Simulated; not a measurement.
# Na3SrO4H2I2, a composed functional: a self-consistent calculation at fixed positions

Program: an electronic-structure code (development build), plane waves with its own PAW datasets. The cell is a crystal's, with a point defect. It was generated, and needn't be a real material.

## Input

Lengths are in Å, energies in eV and positions fractional. Keys for the starting density, mixing and convergence are left out.

```yaml
crystal:
  lattice:
    - [0.095376, 3.924414, 0.097874]
    - [6.629496, -1.802635, -0.090502]
    - [3.344816, -0.135597, -8.689178]
  atoms:
    - { symbol: Na, position: [0.642907, 0.294023, 0.466629] }
    - { symbol: Sr, position: [0.359646, 0.699363, 0.531] }
    - { symbol: Na, position: [0.675519, 0.318382, 0.857958] }
    - { symbol: Na, position: [0.346944, 0.663668, 0.140564] }
    - { symbol: O, position: [0.742655, 0.503678, 0.614217] }
    - { symbol: O, position: [0.251092, 0.506369, 0.384782] }
    - { symbol: O, position: [0.750179, 0.475871, 0.167982] }
    - { symbol: O, position: [0.264761, 0.516393, 0.830111] }
    - { symbol: H, position: [0.673108, 0.379246, 0.116937] }
    - { symbol: H, position: [0.318056, 0.611972, 0.883974] }
    - { symbol: I, position: [0.486496, 0.977858, 0.775884] }
    - { symbol: I, position: [0.52174, 0.014339, 0.227987] }
kpoints:
  mp_grid: { grid: [5, 3, 2], shift: [0.5, 0.5, 0.5] }
magnetization:
  spin_polarized: false
scf:
  occupations: { method: methfessel_paxton, width: 0.0873 }
  lower_state_search: "off"
hamiltonian:
  pseudopotentials: { kind: paw }
  xc: { exchange: r2scan, correlation: pbe }
basis:
  ecutwfc: 500
```

## Result

- Free energy: -25382.0625 eV per cell, -2115.1719 eV per atom (its zero depends on the PAW datasets)
- Energy extrapolated to zero smearing: -25382.0600 eV per cell
- Valence electrons: 97
- k-points at the start of the run: 15
- Spin: not polarised

Electrons near each atom are the smooth valence density's integral over a sphere (radii in Å: Na 1.40, Sr 1.40, O 0.95, H 0.66, I 1.40). The spheres may overlap, only waves up to 11 Å⁻¹ are summed, and the values aren't ionic charges.

| Atom | Electrons |
|---|---|
| Na 1 | 8.37 |
| Sr 2 | 8.35 |
| Na 3 | 8.51 |
| Na 4 | 8.52 |
| O 5 | 5.53 |
| O 6 | 5.49 |
| O 7 | 5.78 |
| O 8 | 5.80 |
| H 9 | 1.16 |
| H 10 | 1.14 |
| I 11 | 15.15 |
| I 12 | 15.17 |

Long-wave Fourier components of the smooth valence density, as its integral over the cell times exp(-iG·r), in electrons:

| h k l | d, Å | Re | Im |
|---|---|---|---|
| 0 0 1 | 8.660 | -3.28 | -0.05 |
| 0 1 1 | 6.244 | 9.26 | 0.13 |
| 0 1 0 | 6.207 | -7.13 | 0.08 |
| 0 1 2 | 4.385 | -7.75 | 0.29 |
| 0 1 -1 | 4.347 | 2.71 | 0.03 |
| 0 0 2 | 4.330 | -19.3 | 1.10 |
| 1 0 0 | 3.805 | -41.0 | 2.18 |
| 1 -1 0 | 3.670 | -39.2 | 1.27 |
| 1 -1 -1 | 3.585 | -6.07 | 1.75 |
| 1 0 1 | 3.568 | -2.62 | -0.46 |
| 1 0 -1 | 3.405 | 1.64 | -1.24 |
| 0 2 1 | 3.336 | -3.81 | -0.95 |
| 1 -1 1 | 3.205 | 2.56 | 2.06 |
| 0 2 2 | 3.122 | -42.1 | -2.17 |

This state isn't known to be the ground state.
